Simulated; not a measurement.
# Cd2Cr4O8, a composed functional: a self-consistent calculation at fixed positions

Program: an electronic-structure code (development build), plane waves with its own PAW datasets. The cell is a known structure type with other elements put in, then strained and with its atoms displaced. It was generated, and needn't be a real material.

## Input

Lengths are in Å, energies in eV and positions fractional. Keys for the starting density, mixing and convergence are left out.

```yaml
crystal:
  lattice:
    - [-0.032376, 4.320002, 4.248047]
    - [4.298671, 0.00475, 4.210921]
    - [4.306948, 4.291154, -0.003527]
  atoms:
    - { symbol: Cd, position: [0.38671, 0.367339, 0.357709] }
    - { symbol: Cd, position: [0.582467, 0.592487, 0.655412] }
    - { symbol: Cr, position: [0.97232, 0.043579, 0.993895] }
    - { symbol: Cr, position: [0.496746, 0.051836, 0.938166] }
    - { symbol: Cr, position: [0.991365, 0.000895, 0.516635] }
    - { symbol: Cr, position: [0.95481, 0.50995, 0.983968] }
    - { symbol: O, position: [0.193715, 0.182619, 0.258653] }
    - { symbol: O, position: [0.207473, 0.763726, 0.77066] }
    - { symbol: O, position: [0.169052, 0.250238, 0.82775] }
    - { symbol: O, position: [0.758789, 0.194967, 0.773397] }
    - { symbol: O, position: [0.760496, 0.180001, 0.295812] }
    - { symbol: O, position: [0.737626, 0.836975, 0.74559] }
    - { symbol: O, position: [0.240915, 0.804489, 0.239931] }
    - { symbol: O, position: [0.798058, 0.768856, 0.176176] }
kpoints:
  mp_grid: { grid: [4, 4, 4], shift: [0.0, 0.0, 0.5] }
magnetization:
  spin_polarized: false
scf:
  occupations: { method: fermi_dirac }
  lower_state_search: "off"
hamiltonian:
  pseudopotentials: { kind: paw }
  xc: { exchange: rpw86, correlation: pbe }
basis:
  ecutwfc: 420
```

## Result

- Free energy: -34786.9934 eV per cell, -2484.7852 eV per atom (its zero depends on the PAW datasets)
- Energy extrapolated to zero smearing: -34786.7128 eV per cell
- Valence electrons: 144
- k-points at the start of the run: 32
- Spin: not polarised

Electrons near each atom are the smooth valence density's integral over a sphere (radii in Å: Cd 1.40, Cr 1.40, O 0.95). The spheres may overlap, only waves up to 11 Å⁻¹ are summed, and the values aren't ionic charges.

| Atom | Electrons |
|---|---|
| Cd 1 | 18.99 |
| Cd 2 | 19.14 |
| Cr 3 | 14.64 |
| Cr 4 | 14.53 |
| Cr 5 | 15.18 |
| Cr 6 | 13.90 |
| O 7 | 5.79 |
| O 8 | 5.75 |
| O 9 | 5.87 |
| O 10 | 5.91 |
| O 11 | 5.79 |
| O 12 | 5.84 |
| O 13 | 5.64 |
| O 14 | 5.66 |

Long-wave Fourier components of the smooth valence density, as the integral over the cell of the density times exp(-iG·r), in electrons:

| h k l | d, Å | Re | Im |
|---|---|---|---|
| 1 0 0 | 4.985 | 3.45 | 3.96 |
| 0 0 1 | 4.940 | 7.38 | 8.03 |
| 1 1 1 | 4.935 | -9.55 | -1.63 |
| 0 1 0 | 4.927 | 9.03 | -9.14 |
| 0 1 1 | 4.319 | -2.55 | -1.36 |
| 1 0 1 | 4.303 | 0.56 | 0.89 |
| 1 1 0 | 4.231 | 10.7 | 3.26 |
| 1 -1 0 | 3.057 | 27.1 | 1.82 |
| 1 1 2 | 3.040 | -27.3 | -10.6 |
| 1 0 -1 | 3.037 | 29.4 | 7.45 |
| 2 1 1 | 3.029 | -25.4 | -7.34 |
| 1 2 1 | 3.008 | -31.0 | -7.67 |
| 0 1 -1 | 3.005 | 22.9 | -1.19 |
| 1 -1 -1 | 2.611 | -22.1 | 1.61 |

This state isn't known to be the ground state. Spin polarisation was switched off, and a magnetic state may lie much lower.
